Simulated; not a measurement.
# Sr8F15O, PBE: a self-consistent calculation at fixed positions

Program: an electronic-structure code (development build), plane waves with its own PAW datasets. The cell is a crystal's, with a point defect. It was generated, and needn't be a real material.

## Input

Lengths are in Å, energies in eV and positions fractional. Keys for the starting density, mixing and convergence are left out.

```yaml
crystal:
  lattice:
    - [0.0, 5.7996605, 5.7996605]
    - [5.7996605, 0.0, 5.7996605]
    - [5.7996605, 5.7996605, 0.0]
  atoms:
    - { symbol: Sr, position: [0.0, 0.0, 0.0] }
    - { symbol: Sr, position: [0.0, 0.0, 0.5] }
    - { symbol: Sr, position: [0.0, 0.5, 0.0] }
    - { symbol: Sr, position: [0.0, 0.5, 0.5] }
    - { symbol: Sr, position: [0.5, 0.0, 0.0] }
    - { symbol: Sr, position: [0.5, 0.0, 0.5] }
    - { symbol: Sr, position: [0.5, 0.5, 0.0] }
    - { symbol: Sr, position: [0.5, 0.5, 0.5] }
    - { symbol: F, position: [0.125, 0.125, 0.125] }
    - { symbol: F, position: [0.125, 0.125, 0.625] }
    - { symbol: F, position: [0.125, 0.625, 0.125] }
    - { symbol: F, position: [0.125, 0.625, 0.625] }
    - { symbol: F, position: [0.625, 0.125, 0.125] }
    - { symbol: F, position: [0.625, 0.125, 0.625] }
    - { symbol: F, position: [0.625, 0.625, 0.125] }
    - { symbol: F, position: [0.625, 0.625, 0.625] }
    - { symbol: F, position: [0.375, 0.375, 0.375] }
    - { symbol: F, position: [0.375, 0.375, 0.875] }
    - { symbol: F, position: [0.375, 0.875, 0.375] }
    - { symbol: F, position: [0.375, 0.875, 0.875] }
    - { symbol: F, position: [0.875, 0.375, 0.375] }
    - { symbol: F, position: [0.875, 0.375, 0.875] }
    - { symbol: F, position: [0.875, 0.875, 0.375] }
    - { symbol: O, position: [0.875, 0.875, 0.875], spin: 1.0 }
kpoints:
  mp_grid: { grid: [3, 3, 3], shift: [0.0, 0.0, 0.0] }
magnetization:
  spin_polarized: true
scf:
  occupations: { method: fermi_dirac, width: 0.0139 }
hamiltonian:
  pseudopotentials: { kind: paw }
  xc: pbe
basis:
  ecutwfc: 420
```

## Result

- Free energy: -41092.4955 eV per cell, -1712.1873 eV per atom (its zero depends on the PAW datasets)
- Energy extrapolated to zero smearing: -41092.4955 eV per cell
- Valence electrons: 191
- k-points at the start of the run: 14 (the crystal's symmetry wasn't imposed)
- Spin: collinear
- Total spin moment of the cell: about 1.0 μB

Electrons near each atom are the smooth valence density's integral over a sphere (radii in Å: Sr 1.40, F 0.96, O 0.95). The spheres may overlap, only waves up to 11 Å⁻¹ are summed, and the values aren't ionic charges. The spin moments are the program's own, from other spheres that don't overlap.

| Atom | Electrons | Spin moment, μB |
|---|---|---|
| Sr 1 | 8.07 | 0.00 |
| Sr 2 | 8.07 | 0.00 |
| Sr 3 | 8.07 | 0.00 |
| Sr 4 | 8.06 | 0.00 |
| Sr 5 | 8.07 | 0.00 |
| Sr 6 | 8.06 | 0.00 |
| Sr 7 | 8.06 | 0.00 |
| Sr 8 | 8.06 | 0.00 |
| F 9 | 6.72 | 0.01 |
| F 10 | 6.72 | 0.00 |
| F 11 | 6.72 | 0.00 |
| F 12 | 6.72 | 0.02 |
| F 13 | 6.72 | 0.02 |
| F 14 | 6.72 | 0.00 |
| F 15 | 6.72 | 0.00 |
| F 16 | 6.72 | 0.00 |
| F 17 | 6.72 | 0.00 |
| F 18 | 6.72 | 0.00 |
| F 19 | 6.72 | 0.00 |
| F 20 | 6.72 | 0.00 |
| F 21 | 6.72 | 0.00 |
| F 22 | 6.72 | 0.00 |
| F 23 | 6.72 | 0.00 |
| O 24 | 5.44 | 0.85 |

Long-wave Fourier components of the smooth valence density, as its integral over the cell times exp(-iG·r), in electrons:

| h k l | d, Å | Re | Im |
|---|---|---|---|
| 1 1 1 | 6.697 | 0.72 | -0.73 |
| 0 0 1 | 6.697 | -0.72 | -0.73 |
| 0 1 0 | 6.697 | -0.72 | -0.73 |
| 1 0 0 | 6.697 | -0.72 | -0.73 |
| 0 1 1 | 5.800 | 0.00 | -0.97 |
| 1 0 1 | 5.800 | 0.00 | -1.09 |
| 1 1 0 | 5.800 | 0.00 | -1.09 |
| 1 2 1 | 4.101 | 1.03 | 0.00 |
| 2 1 1 | 4.101 | 1.16 | 0.00 |
| 0 1 -1 | 4.101 | -1.16 | 0.00 |
| 1 0 -1 | 4.101 | -1.03 | 0.00 |
| 1 1 2 | 4.101 | 1.03 | 0.00 |
| 1 -1 0 | 4.101 | -1.03 | 0.00 |
| 0 1 2 | 3.497 | 0.70 | -0.71 |

This state isn't known to be the ground state.
